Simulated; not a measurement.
# AuY, a composed functional: a self-consistent calculation at fixed positions

Program: an electronic-structure code (development build), plane waves with its own PAW datasets. The system is an isolated atom, molecule or cluster in a periodic box.

## Input

Lengths are in Å, energies in eV and positions fractional. Keys for the starting density, mixing and convergence are left out.

```yaml
crystal:
  lattice:
    - [11.769853, 0.0, 0.0]
    - [0.0, 10.8138, 0.0]
    - [0.0, 0.0, 10.331483]
  atoms:
    - { symbol: Au, position: [0.047652, 0.463699, 0.89673] }
    - { symbol: "Y", position: [0.251466, 0.645747, 0.834254] }
kpoints:
  mp_grid: { grid: [1, 1, 1], shift: [0.0, 0.0, 0.0] }
magnetization:
  spin_polarized: false
scf:
  occupations: { method: fermi_dirac, width: 0.0468 }
  lower_state_search: "off"
hamiltonian:
  pseudopotentials: { kind: paw }
  xc: { exchange: pbe, correlation: lda }
basis:
  ecutwfc: 420
```

## Result

- Free energy: -17132.1538 eV per cell, -8566.0769 eV per atom (its zero depends on the PAW datasets)
- Energy extrapolated to zero smearing: -17132.1521 eV per cell
- Valence electrons: 30
- k-points at the start of the run: 1
- Spin: not polarised

Electrons near each atom are the smooth valence density's integral over a sphere (radii in Å: Au 1.40, Y 1.40). The spheres may overlap, only waves up to 11 Å⁻¹ are summed, and the values aren't ionic charges.

| Atom | Electrons |
|---|---|
| Au 1 | 17.67 |
| Y 2 | 8.52 |

Long-wave Fourier components of the smooth valence density, as its integral over the cell times exp(-iG·r), in electrons:

| h k l | d, Å | Re | Im |
|---|---|---|---|
| 1 0 0 | 11.770 | 17.7 | -15.5 |
| 0 1 0 | 10.814 | -24.1 | 3.66 |
| 0 0 1 | 10.332 | 19.6 | 19.5 |
| 1 1 0 | 7.963 | -10.4 | 6.97 |
| 1 -1 0 | 7.963 | -22.7 | 14.7 |
| 1 0 1 | 7.764 | 24.6 | 1.37 |
| 1 0 -1 | 7.764 | 2.36 | -19.1 |
| 0 1 1 | 7.470 | -20.3 | -14.7 |
| 0 1 -1 | 7.470 | -12.7 | 15.7 |
| 1 1 1 | 6.307 | -15.4 | -0.73 |
| 1 1 -1 | 6.307 | -4.82 | 8.06 |
| 1 -1 1 | 6.307 | -24.8 | -5.20 |
| 1 -1 -1 | 6.307 | -5.39 | 24.2 |
| 2 0 0 | 5.885 | 5.44 | -9.43 |

This state isn't known to be the ground state.
